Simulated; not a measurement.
# Te2Ge2Os2, r2SCAN: a self-consistent calculation at fixed positions

Program: an electronic-structure code (development build), plane waves with its own PAW datasets. The cell is a known structure type with other elements put in, at an estimated volume. It was generated, and needn't be a real material.

## Input

Lengths are in Å, energies in eV and positions fractional. Keys for the starting density, mixing and convergence are left out.

```yaml
crystal:
  lattice:
    - [3.925316, 0.0, 0.0]
    - [0.0, 3.925316, 0.0]
    - [0.0, 0.0, 8.414696]
  atoms:
    - { symbol: Te, position: [0.0, 0.5, 0.6287] }
    - { symbol: Te, position: [0.5, 0.0, 0.3713] }
    - { symbol: Ge, position: [0.0, 0.0, 0.0] }
    - { symbol: Ge, position: [0.5, 0.5, 0.0] }
    - { symbol: Os, position: [0.0, 0.5, 0.2734] }
    - { symbol: Os, position: [0.5, 0.0, 0.7266] }
kpoints:
  mp_grid: { grid: [5, 5, 2], shift: [0.0, 0.0, 0.0] }
magnetization:
  spin_polarized: false
scf:
  occupations: { method: fermi_dirac }
  lower_state_search: "off"
hamiltonian:
  pseudopotentials: { kind: paw }
  xc: r2scan
basis:
  ecutwfc: 500
```

## Result

- Free energy: -45385.5792 eV per cell, -7564.2632 eV per atom (its zero depends on the PAW datasets)
- Energy extrapolated to zero smearing: -45385.4789 eV per cell
- Valence electrons: 92
- k-points at the start of the run: 12
- Spin: not polarised

Electrons near each atom are the smooth valence density's integral over a sphere (radii in Å: Te 1.40, Ge 1.40, Os 1.40). The spheres may overlap, only waves up to 11 Å⁻¹ are summed, and the values aren't ionic charges.

| Atom | Electrons |
|---|---|
| Te 1 | 14.06 |
| Te 2 | 14.06 |
| Ge 3 | 12.71 |
| Ge 4 | 12.71 |
| Os 5 | 14.58 |
| Os 6 | 14.58 |

Long-wave Fourier components of the smooth valence density, as its integral over the cell times exp(-iG·r), in electrons:

| h k l | d, Å | Re | Im |
|---|---|---|---|
| 0 0 1 | 8.415 | 1.68 | 0.00 |
| 0 0 2 | 4.207 | -1.30 | 0.00 |
| 0 1 1 | 3.557 | 0.00 | 5.58 |
| 0 1 -1 | 3.557 | 0.00 | -5.58 |
| 1 0 1 | 3.557 | 0.00 | -5.58 |
| 1 0 -1 | 3.557 | 0.00 | 5.58 |
| 0 1 2 | 2.870 | 0.00 | 12.9 |
| 0 1 -2 | 2.870 | 0.00 | -12.9 |
| 1 0 2 | 2.870 | 0.00 | -12.9 |
| 1 0 -2 | 2.870 | 0.00 | 12.9 |
| 0 0 3 | 2.805 | 39.1 | 0.00 |
| 1 1 0 | 2.776 | -15.6 | 0.00 |
| 1 -1 0 | 2.776 | -15.6 | 0.00 |
| 1 1 1 | 2.636 | 31.6 | 0.00 |

This state isn't known to be the ground state.
